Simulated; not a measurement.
# CH4, PBE: a self-consistent calculation at fixed positions

Program: an electronic-structure code (development build), plane waves with its own PAW datasets. The system is an isolated atom, molecule or cluster in a periodic box.

## Input

Lengths are in Å, energies in eV and positions fractional. Keys for the starting density, mixing and convergence are left out.

```yaml
crystal:
  lattice:
    - [9.247219, 0.0, 0.0]
    - [0.0, 9.268901, 0.0]
    - [0.0, 0.0, 9.486873]
  atoms:
    - { symbol: C, position: [0.470029108, 0.47967392, 0.488384731] }
    - { symbol: H, position: [0.493517993, 0.583295011, 0.464962645] }
    - { symbol: H, position: [0.582317954, 0.416704989, 0.482721569] }
    - { symbol: H, position: [0.417682046, 0.427782463, 0.407130687] }
    - { symbol: H, position: [0.429306828, 0.456857438, 0.592869313] }
kpoints:
  mp_grid: { grid: [1, 1, 1], shift: [0.0, 0.0, 0.0] }
magnetization:
  spin_polarized: false
scf:
  occupations: { method: gaussian, width: 0.1338 }
  lower_state_search: "off"
hamiltonian:
  pseudopotentials: { kind: paw }
  xc: pbe
basis:
  ecutwfc: 420
```

## Result

- Free energy: -315.2691 eV per cell, -63.0538 eV per atom (its zero depends on the PAW datasets)
- Energy extrapolated to zero smearing: -315.2691 eV per cell
- Valence electrons: 8
- k-points at the start of the run: 1
- Spin: not polarised

Electrons near each atom are the smooth valence density's integral over a sphere (radii in Å: C 1.06, H 0.66). The spheres may overlap, only waves up to 11 Å⁻¹ are summed, and the values aren't ionic charges.

| Atom | Electrons |
|---|---|
| C 1 | 4.66 |
| H 2 | 0.98 |
| H 3 | 0.76 |
| H 4 | 0.95 |
| H 5 | 0.88 |

Long-wave Fourier components of the smooth valence density, as its integral over the cell times exp(-iG·r), in electrons:

| h k l | d, Å | Re | Im |
|---|---|---|---|
| 0 0 1 | 9.487 | -7.29 | -0.58 |
| 0 1 0 | 9.269 | -7.20 | -1.15 |
| 1 0 0 | 9.247 | -7.19 | -1.16 |
| 0 1 1 | 6.630 | 6.49 | 1.49 |
| 0 1 -1 | 6.630 | 6.63 | 0.52 |
| 1 0 1 | 6.622 | 6.51 | 1.50 |
| 1 0 -1 | 6.622 | 6.61 | 0.46 |
| 1 1 0 | 6.546 | 6.34 | 2.05 |
| 1 -1 0 | 6.546 | 6.61 | 0.13 |
| 1 1 1 | 5.388 | -5.75 | -2.18 |
| 1 1 -1 | 5.388 | -5.92 | -1.35 |
| 1 -1 1 | 5.388 | -6.03 | -0.55 |
| 1 -1 -1 | 5.388 | -6.00 | 0.38 |
| 0 0 2 | 4.743 | 5.51 | 0.99 |

This state isn't known to be the ground state.
